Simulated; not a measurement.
# P4Pd2K4, PBE: a self-consistent calculation at fixed positions

Program: an electronic-structure code (development build), plane waves with its own PAW datasets. The cell is a crystal's, with a point defect. It was generated, and needn't be a real material.

## Input

Lengths are in Å, energies in eV and positions fractional. Keys for the starting density, mixing and convergence are left out.

```yaml
crystal:
  lattice:
    - [6.57942, 0.157828, 0.006455]
    - [3.117129, -7.017283, -0.01273]
    - [-0.005992, -0.013549, -6.092125]
  atoms:
    - { symbol: P, position: [0.272205, 0.809975, 0.755878] }
    - { symbol: P, position: [0.705504, 0.231278, 0.257622] }
    - { symbol: P, position: [0.065224, 0.226218, 0.253165] }
    - { symbol: Pd, position: [0.945853, 0.787274, 0.787874] }
    - { symbol: K, position: [0.428751, 0.159703, 0.776826] }
    - { symbol: K, position: [0.560685, 0.86576, 0.288158] }
    - { symbol: P, position: [0.981943, 0.005543, 0.997675] }
    - { symbol: Pd, position: [0.962597, 0.035038, 0.480685] }
    - { symbol: K, position: [0.705315, 0.5778, 0.752957] }
    - { symbol: K, position: [0.312519, 0.412813, 0.264818] }
kpoints:
  mp_grid: { grid: [3, 3, 3], shift: [0.0, 0.5, 0.5] }
magnetization:
  spin_polarized: false
scf:
  occupations: { method: fermi_dirac }
  lower_state_search: "off"
hamiltonian:
  pseudopotentials: { kind: paw }
  xc: pbe
total_charge: -1
basis:
  ecutwfc: 420
```

## Result

- Free energy: -23111.7603 eV per cell, -2311.1760 eV per atom (its zero depends on the PAW datasets)
- Energy extrapolated to zero smearing: -23111.6733 eV per cell
- Valence electrons: 93
- k-points at the start of the run: 14
- Spin: not polarised

Electrons near each atom are the smooth valence density's integral over a sphere (radii in Å: P 1.39, Pd 1.40, K 1.40). The spheres may overlap, only waves up to 11 Å⁻¹ are summed, and the values aren't ionic charges.

| Atom | Electrons |
|---|---|
| P 1 | 4.66 |
| P 2 | 4.80 |
| P 3 | 4.67 |
| Pd 4 | 17.62 |
| K 5 | 7.86 |
| K 6 | 7.86 |
| P 7 | 4.64 |
| Pd 8 | 17.49 |
| K 9 | 7.98 |
| K 10 | 8.12 |

Long-wave Fourier components of the smooth valence density, as its integral over the cell times exp(-iG·r), in electrons:

| h k l | d, Å | Re | Im |
|---|---|---|---|
| 0 1 0 | 7.090 | 22.8 | 6.77 |
| 0 0 1 | 6.092 | -9.51 | 9.93 |
| 1 0 0 | 6.077 | 18.1 | 7.68 |
| 1 1 0 | 5.857 | 8.59 | 12.9 |
| 0 1 1 | 4.631 | -30.9 | 6.20 |
| 0 1 -1 | 4.611 | 10.1 | 4.03 |
| 1 0 -1 | 4.310 | -0.45 | -12.3 |
| 1 0 1 | 4.295 | -13.6 | 7.41 |
| 1 1 1 | 4.223 | -18.6 | 1.24 |
| 1 1 -1 | 4.222 | -3.69 | 6.48 |
| 1 -1 0 | 3.929 | 24.8 | -4.95 |
| 1 2 0 | 3.753 | 8.94 | -1.02 |
| 0 2 0 | 3.545 | -1.23 | 1.50 |
| 1 -1 -1 | 3.309 | -37.5 | -14.8 |

This state isn't known to be the ground state.
